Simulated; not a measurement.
# HfLi2F6, revPBE: a self-consistent calculation at fixed positions

Program: an electronic-structure code (development build), plane waves with its own PAW datasets. The cell is strained, with displaced atoms. It was generated, and needn't be a real material.

## Input

Lengths are in Å, energies in eV and positions fractional. Keys for the starting density, mixing and convergence are left out.

```yaml
crystal:
  lattice:
    - [2.550576, 4.397039, -0.031994]
    - [-2.444139, 4.335588, -0.005604]
    - [-0.02464, -0.020268, 4.705857]
  atoms:
    - { symbol: Hf, position: [0.988401, 0.058665, 0.005413] }
    - { symbol: Li, position: [0.303936, 0.313695, 0.507307] }
    - { symbol: Li, position: [0.684736, 0.679624, 0.524202] }
    - { symbol: F, position: [0.04207, 0.266296, 0.291639] }
    - { symbol: F, position: [0.665727, 0.04253, 0.245952] }
    - { symbol: F, position: [0.341898, 0.65801, 0.234563] }
    - { symbol: F, position: [0.691974, 0.336095, 0.77666] }
    - { symbol: F, position: [0.309045, 0.039102, 0.689128] }
    - { symbol: F, position: [0.042643, 0.656349, 0.779775] }
kpoints:
  mp_grid: { grid: [4, 4, 4], shift: [0.0, 0.5, 0.0] }
magnetization:
  spin_polarized: false
scf:
  occupations: { method: fermi_dirac }
  lower_state_search: "off"
hamiltonian:
  pseudopotentials: { kind: paw }
  xc: revpbe
basis:
  ecutwfc: 420
```

## Result

- Free energy: -21011.7430 eV per cell, -2334.6381 eV per atom (its zero depends on the PAW datasets)
- Energy extrapolated to zero smearing: -21011.7430 eV per cell
- Valence electrons: 74
- k-points at the start of the run: 32
- Spin: not polarised

Electrons near each atom are the smooth valence density's integral over a sphere (radii in Å: Hf 1.40, Li 1.40, F 0.96). The spheres may overlap, only waves up to 11 Å⁻¹ are summed, and the values aren't ionic charges.

| Atom | Electrons |
|---|---|
| Hf 1 | 24.92 |
| Li 2 | 4.86 |
| Li 3 | 2.94 |
| F 4 | 6.90 |
| F 5 | 6.75 |
| F 6 | 6.73 |
| F 7 | 6.88 |
| F 8 | 6.79 |
| F 9 | 6.74 |

Long-wave Fourier components of the smooth valence density, as its integral over the cell times exp(-iG·r), in electrons:

| h k l | d, Å | Re | Im |
|---|---|---|---|
| 0 0 1 | 4.705 | 15.8 | -0.71 |
| 1 0 0 | 4.381 | 20.0 | -1.86 |
| 1 1 0 | 4.365 | 19.8 | -6.15 |
| 0 1 0 | 4.290 | 18.8 | -11.7 |
| 1 0 -1 | 3.228 | 19.3 | 2.62 |
| 1 1 -1 | 3.214 | 22.4 | 1.47 |
| 1 1 1 | 3.187 | 23.0 | -3.45 |
| 1 0 1 | 3.185 | 18.7 | 5.51 |
| 0 1 1 | 3.178 | 13.9 | -7.31 |
| 0 1 -1 | 3.163 | 16.2 | -0.53 |
| 2 1 0 | 2.541 | 5.13 | -0.80 |
| 1 -1 0 | 2.497 | 5.05 | 7.41 |
| 1 2 0 | 2.488 | -1.90 | -8.67 |
| 0 0 2 | 2.353 | -7.97 | -0.45 |

This state isn't known to be the ground state.
